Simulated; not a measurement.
# K2H7PbAl2, r2SCAN: a self-consistent calculation at fixed positions

Program: an electronic-structure code (development build), plane waves with its own PAW datasets. The cell is a crystal's, with a point defect. It was generated, and needn't be a real material.

## Input

Lengths are in Å, energies in eV and positions fractional. Keys for the starting density, mixing and convergence are left out.

```yaml
crystal:
  lattice:
    - [0.003564, 5.821582, -0.179221]
    - [5.698961, 0.003564, 0.053646]
    - [2.788858, 3.121055, -6.569775]
  atoms:
    - { symbol: K, position: [0.381807, 0.120945, 0.737915] }
    - { symbol: K, position: [0.61994, 0.878963, 0.243905] }
    - { symbol: H, position: [0.880142, 0.799661, 0.920308] }
    - { symbol: H, position: [0.308489, 0.187467, 0.433298] }
    - { symbol: H, position: [0.674483, 0.305877, 0.917785] }
    - { symbol: H, position: [0.796206, 0.373166, 0.412901] }
    - { symbol: H, position: [0.107555, 0.22444, 0.075219] }
    - { symbol: Pb, position: [0.686591, 0.812566, 0.591099] }
    - { symbol: H, position: [0.296942, 0.737629, 0.071064] }
    - { symbol: H, position: [0.216474, 0.611073, 0.594204] }
    - { symbol: Al, position: [0.889732, 0.626167, 0.74032] }
    - { symbol: Al, position: [0.124516, 0.400139, 0.232134] }
kpoints:
  mp_grid: { grid: [4, 4, 3], shift: [0.5, 0.5, 0.5] }
magnetization:
  spin_polarized: false
scf:
  occupations: { method: fermi_dirac }
  lower_state_search: "off"
hamiltonian:
  pseudopotentials: { kind: paw }
  xc: r2scan
basis:
  ecutwfc: 500
```

## Result

- Free energy: -16191.6503 eV per cell, -1349.3042 eV per atom (its zero depends on the PAW datasets)
- Energy extrapolated to zero smearing: -16191.5862 eV per cell
- Valence electrons: 45
- k-points at the start of the run: 24
- Spin: not polarised

Electrons near each atom are the smooth valence density's integral over a sphere (radii in Å: K 1.40, H 0.66, Pb 1.40, Al 1.40). The spheres may overlap, only waves up to 11 Å⁻¹ are summed, and the values aren't ionic charges.

| Atom | Electrons |
|---|---|
| K 1 | 7.93 |
| K 2 | 7.90 |
| H 3 | 0.60 |
| H 4 | 0.56 |
| H 5 | 0.61 |
| H 6 | 0.63 |
| H 7 | 0.62 |
| Pb 8 | 12.43 |
| H 9 | 0.61 |
| H 10 | 0.63 |
| Al 11 | 2.69 |
| Al 12 | 1.76 |

Long-wave Fourier components of the smooth valence density, as its integral over the cell times exp(-iG·r), in electrons:

| h k l | d, Å | Re | Im |
|---|---|---|---|
| 0 0 1 | 6.497 | -9.40 | 6.26 |
| 1 0 1 | 5.435 | 5.57 | -9.78 |
| 0 1 0 | 5.255 | 11.1 | 9.62 |
| 1 0 0 | 5.186 | -11.4 | 9.31 |
| 0 1 1 | 5.182 | -2.11 | -5.21 |
| 1 1 1 | 4.074 | 7.58 | -4.87 |
| 1 -1 0 | 4.065 | 4.92 | 6.18 |
| 1 0 2 | 3.583 | 10.1 | 6.12 |
| 1 -1 1 | 3.539 | 5.40 | -0.83 |
| 1 1 2 | 3.499 | 9.24 | 8.60 |
| 0 1 -1 | 3.480 | -3.80 | -7.11 |
| 0 1 2 | 3.417 | 2.57 | -0.88 |
| 1 1 0 | 3.405 | -20.3 | 0.13 |
| 1 0 -1 | 3.373 | 1.66 | -3.83 |

This state isn't known to be the ground state.
